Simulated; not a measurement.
# PbRb2Cl6, PBE: a self-consistent calculation at fixed positions

Program: an electronic-structure code (development build), plane waves with its own PAW datasets. The cell is strained, with displaced atoms. It was generated, and needn't be a real material.

## Input

Lengths are in Å, energies in eV and positions fractional. Keys for the starting density, mixing and convergence are left out.

```yaml
crystal:
  lattice:
    - [0.07602, 5.10747, 4.975372]
    - [5.101358, -0.010836, 5.062228]
    - [5.086047, 5.179015, 0.004475]
  atoms:
    - { symbol: Pb, position: [0.999071, 0.00326, 0.022789] }
    - { symbol: Rb, position: [0.254394, 0.23713, 0.237461] }
    - { symbol: Rb, position: [0.716471, 0.789908, 0.738194] }
    - { symbol: Cl, position: [0.759801, 0.251788, 0.265042] }
    - { symbol: Cl, position: [0.245963, 0.765002, 0.251256] }
    - { symbol: Cl, position: [0.2702, 0.732761, 0.763761] }
    - { symbol: Cl, position: [0.738703, 0.238223, 0.762357] }
    - { symbol: Cl, position: [0.27093, 0.247819, 0.760475] }
    - { symbol: Cl, position: [0.744098, 0.764624, 0.229931] }
kpoints:
  mp_grid: { grid: [3, 3, 3], shift: [0.5, 0.5, 0.0] }
magnetization:
  spin_polarized: false
scf:
  occupations: { method: fermi_dirac }
  lower_state_search: "off"
hamiltonian:
  pseudopotentials: { kind: paw }
  xc: pbe
basis:
  ecutwfc: 420
```

## Result

- Free energy: -24929.3811 eV per cell, -2769.9312 eV per atom (its zero depends on the PAW datasets)
- Energy extrapolated to zero smearing: -24929.3803 eV per cell
- Valence electrons: 74
- k-points at the start of the run: 14
- Spin: not polarised

Electrons near each atom are the smooth valence density's integral over a sphere (radii in Å: Pb 1.40, Rb 1.40, Cl 1.28). The spheres may overlap, only waves up to 11 Å⁻¹ are summed, and the values aren't ionic charges.

| Atom | Electrons |
|---|---|
| Pb 1 | 11.98 |
| Rb 2 | 7.44 |
| Rb 3 | 7.45 |
| Cl 4 | 6.20 |
| Cl 5 | 6.22 |
| Cl 6 | 6.16 |
| Cl 7 | 6.16 |
| Cl 8 | 6.18 |
| Cl 9 | 6.20 |

Long-wave Fourier components of the smooth valence density, as the integral over the cell of the density times exp(-iG·r), in electrons:

| h k l | d, Å | Re | Im |
|---|---|---|---|
| 0 1 0 | 5.902 | 14.6 | -0.49 |
| 1 1 1 | 5.884 | 7.84 | -1.62 |
| 0 0 1 | 5.875 | 12.8 | -1.49 |
| 1 0 0 | 5.767 | 8.01 | -0.04 |
| 1 0 1 | 5.148 | 8.56 | -5.99 |
| 0 1 1 | 5.055 | 8.72 | -1.86 |
| 1 1 0 | 5.015 | 8.66 | 0.62 |
| 1 1 2 | 3.629 | 9.54 | 1.22 |
| 0 1 -1 | 3.622 | 9.89 | 0.96 |
| 1 2 1 | 3.593 | 9.62 | -0.10 |
| 1 -1 0 | 3.585 | 9.49 | 2.62 |
| 2 1 1 | 3.563 | 9.63 | -1.03 |
| 1 0 -1 | 3.528 | 9.69 | 2.89 |
| 1 0 2 | 3.111 | 10.2 | -1.91 |

This state isn't known to be the ground state.
